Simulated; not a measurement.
# CeAgRb2, r2SCAN: a self-consistent calculation at fixed positions

Program: an electronic-structure code (development build), plane waves with its own PAW datasets. The cell is a known structure type with other elements put in, then strained and with its atoms displaced. It was generated, and needn't be a real material.

## Input

Lengths are in Å, energies in eV and positions fractional. Keys for the starting density, mixing and convergence are left out.

```yaml
crystal:
  lattice:
    - [0.075818, 4.316469, 4.209198]
    - [4.238383, -0.038549, 4.323565]
    - [4.203154, 4.395608, -0.00332]
  atoms:
    - { symbol: Ce, position: [0.561649, 0.477259, 0.468661] }
    - { symbol: Ag, position: [0.938356, 0.021085, 0.041516] }
    - { symbol: Rb, position: [0.26691, 0.240278, 0.256589] }
    - { symbol: Rb, position: [0.760188, 0.710314, 0.79062] }
kpoints:
  mp_grid: { grid: [4, 4, 4], shift: [0.0, 0.0, 0.5] }
magnetization:
  spin_polarized: false
scf:
  occupations: { method: fermi_dirac, width: 0.0664 }
  lower_state_search: standard
hamiltonian:
  pseudopotentials: { kind: paw }
  xc: r2scan
basis:
  ecutwfc: 500
```

## Result

- Free energy: -20745.5875 eV per cell, -5186.3969 eV per atom (its zero depends on the PAW datasets)
- Energy extrapolated to zero smearing: -20745.4600 eV per cell
- Valence electrons: 49
- k-points at the start of the run: 32
- Spin: not polarised

Electrons near each atom are the smooth valence density's integral over a sphere (radii in Å: Ce 1.40, Ag 1.40, Rb 1.40). The spheres may overlap, only waves up to 11 Å⁻¹ are summed, and the values aren't ionic charges.

| Atom | Electrons |
|---|---|
| Ce 1 | 9.33 |
| Ag 2 | 17.93 |
| Rb 3 | 7.51 |
| Rb 4 | 7.51 |

Long-wave Fourier components of the smooth valence density, as its integral over the cell times exp(-iG·r), in electrons:

| h k l | d, Å | Re | Im |
|---|---|---|---|
| 0 1 0 | 5.006 | 7.07 | -3.50 |
| 1 1 1 | 4.949 | 8.44 | 0.27 |
| 0 0 1 | 4.949 | 9.30 | -6.01 |
| 1 0 0 | 4.831 | 7.53 | 9.14 |
| 1 0 1 | 4.374 | 11.1 | 3.32 |
| 1 1 0 | 4.266 | 10.3 | 1.36 |
| 0 1 1 | 4.182 | 9.22 | -3.63 |
| 0 1 -1 | 3.097 | 25.6 | 3.88 |
| 1 1 2 | 3.038 | 25.0 | -4.53 |
| 1 2 1 | 3.026 | 25.5 | -0.68 |
| 2 1 1 | 3.013 | 24.1 | 1.44 |
| 1 -1 0 | 3.007 | 22.9 | 2.00 |
| 1 0 -1 | 2.947 | 21.6 | 5.57 |
| 1 0 2 | 2.641 | 6.32 | -1.07 |

This state isn't known to be the ground state.
